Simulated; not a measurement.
# YN, PBE: a self-consistent calculation at fixed positions

Program: an electronic-structure code (development build), plane waves with its own PAW datasets. The cell is a known structure type with other elements put in, then strained and with its atoms displaced. It was generated, and needn't be a real material.

## Input

Lengths are in Å, energies in eV and positions fractional. Keys for the starting density, mixing and convergence are left out.

```yaml
crystal:
  lattice:
    - [0.002797, 2.363035, 2.364097]
    - [2.364912, 0.00262, 2.364274]
    - [2.364715, 2.363016, 0.002816]
  atoms:
    - { symbol: "Y", position: [0.006923, 0.011081, 0.987537] }
    - { symbol: "N", position: [0.530964, 0.468917, 0.514319] }
kpoints:
  mp_grid: { grid: [7, 7, 7], shift: [0.0, 0.0, 0.0] }
magnetization:
  spin_polarized: false
scf:
  occupations: { method: fermi_dirac }
  lower_state_search: "off"
hamiltonian:
  pseudopotentials: { kind: paw }
  xc: pbe
basis:
  ecutwfc: 420
```

## Result

- Free energy: -4235.8455 eV per cell, -2117.9228 eV per atom (its zero depends on the PAW datasets)
- Energy extrapolated to zero smearing: -4235.8448 eV per cell
- Valence electrons: 16
- k-points at the start of the run: 172
- Spin: not polarised

Electrons near each atom are the smooth valence density's integral over a sphere (radii in Å: Y 1.40, N 1.02). The spheres may overlap, only waves up to 11 Å⁻¹ are summed, and the values aren't ionic charges.

| Atom | Electrons |
|---|---|
| Y 1 | 9.27 |
| N 2 | 4.94 |

Long-wave Fourier components of the smooth valence density, as its integral over the cell times exp(-iG·r), in electrons:

| h k l | d, Å | Re | Im |
|---|---|---|---|
| 1 1 1 | 2.731 | 1.52 | 0.12 |
| 0 1 0 | 2.727 | 1.55 | -0.97 |
| 1 0 0 | 2.727 | 1.56 | 0.43 |
| 0 0 1 | 2.727 | 1.50 | 0.67 |
| 0 1 1 | 2.363 | 6.63 | 0.34 |
| 1 1 0 | 2.363 | 6.61 | -0.42 |
| 1 0 1 | 2.362 | 6.50 | -0.67 |
| 1 2 1 | 1.672 | 3.15 | -0.04 |
| 1 1 2 | 1.671 | 3.14 | -0.17 |
| 2 1 1 | 1.671 | 3.10 | -0.53 |
| 1 0 -1 | 1.670 | 3.14 | -0.36 |
| 1 -1 0 | 1.670 | 3.05 | -0.48 |
| 0 1 -1 | 1.669 | 3.08 | 0.12 |
| 1 2 2 | 1.426 | 0.17 | -0.05 |

This state isn't known to be the ground state.
